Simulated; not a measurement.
# Hg2Cl8PdK2, r2SCAN: a self-consistent calculation at fixed positions

Program: an electronic-structure code (development build), plane waves with its own PAW datasets. The cell is a known structure type with other elements put in, then strained and with its atoms displaced. It was generated, and needn't be a real material.

## Input

Lengths are in Å, energies in eV and positions fractional. Keys for the starting density, mixing and convergence are left out.

```yaml
crystal:
  lattice:
    - [5.672497, 3.391179, 0.012176]
    - [5.635082, -3.328362, -0.068166]
    - [3.360995, -0.09049, -9.432134]
  atoms:
    - { symbol: Hg, position: [0.148976, 0.140826, 0.590727] }
    - { symbol: Hg, position: [0.884129, 0.897414, 0.368932] }
    - { symbol: Cl, position: [0.929104, 0.928093, 0.670246] }
    - { symbol: Cl, position: [0.086175, 0.082204, 0.283825] }
    - { symbol: Cl, position: [0.884426, 0.37013, 0.855751] }
    - { symbol: Cl, position: [0.632183, 0.107076, 0.161834] }
    - { symbol: Cl, position: [0.087002, 0.635193, 0.14205] }
    - { symbol: Cl, position: [0.359771, 0.914774, 0.867679] }
    - { symbol: Pd, position: [0.980414, 0.037311, 0.995321] }
    - { symbol: K, position: [0.384279, 0.366157, 0.834532] }
    - { symbol: K, position: [0.612646, 0.578316, 0.147738] }
    - { symbol: Cl, position: [0.309201, 0.341257, 0.512002] }
    - { symbol: Cl, position: [0.649771, 0.663612, 0.510714] }
kpoints:
  mp_grid: { grid: [3, 3, 2], shift: [0.5, 0.5, 0.0] }
magnetization:
  spin_polarized: false
scf:
  occupations: { method: fermi_dirac, width: 0.0547 }
  lower_state_search: "off"
hamiltonian:
  pseudopotentials: { kind: paw }
  xc: r2scan
basis:
  ecutwfc: 500
```

## Result

- Free energy: -46407.2251 eV per cell, -3569.7865 eV per atom (its zero depends on the PAW datasets)
- Energy extrapolated to zero smearing: -46407.2251 eV per cell
- Valence electrons: 132
- k-points at the start of the run: 10
- Spin: not polarised

Electrons near each atom are the smooth valence density's integral over a sphere (radii in Å: Hg 1.40, Cl 1.28, Pd 1.40, K 1.40). The spheres may overlap, only waves up to 11 Å⁻¹ are summed, and the values aren't ionic charges.

| Atom | Electrons |
|---|---|
| Hg 1 | 19.12 |
| Hg 2 | 18.78 |
| Cl 3 | 6.26 |
| Cl 4 | 6.50 |
| Cl 5 | 6.40 |
| Cl 6 | 6.27 |
| Cl 7 | 6.22 |
| Cl 8 | 6.25 |
| Pd 9 | 17.49 |
| K 10 | 7.80 |
| K 11 | 7.80 |
| Cl 12 | 6.82 |
| Cl 13 | 6.17 |

Long-wave Fourier components of the smooth valence density, as its integral over the cell times exp(-iG·r), in electrons:

| h k l | d, Å | Re | Im |
|---|---|---|---|
| 0 0 1 | 9.413 | -4.08 | -3.03 |
| 1 0 0 | 5.727 | 34.1 | -1.09 |
| 0 1 0 | 5.632 | 34.3 | -9.24 |
| 1 1 1 | 5.500 | 38.8 | -6.80 |
| 0 1 1 | 5.326 | 12.4 | -4.46 |
| 1 1 0 | 5.316 | 15.4 | -2.26 |
| 1 0 1 | 5.291 | 15.4 | 1.71 |
| 0 0 2 | 4.707 | 12.7 | -1.64 |
| 1 0 -1 | 4.572 | -23.0 | 9.45 |
| 0 1 -1 | 4.456 | -22.7 | 2.88 |
| 1 1 2 | 4.331 | -12.5 | -6.43 |
| 1 1 -1 | 4.073 | 1.35 | 4.72 |
| 0 1 2 | 4.030 | 0.28 | 0.29 |
| 1 0 2 | 3.968 | -0.06 | -1.69 |

This state isn't known to be the ground state.
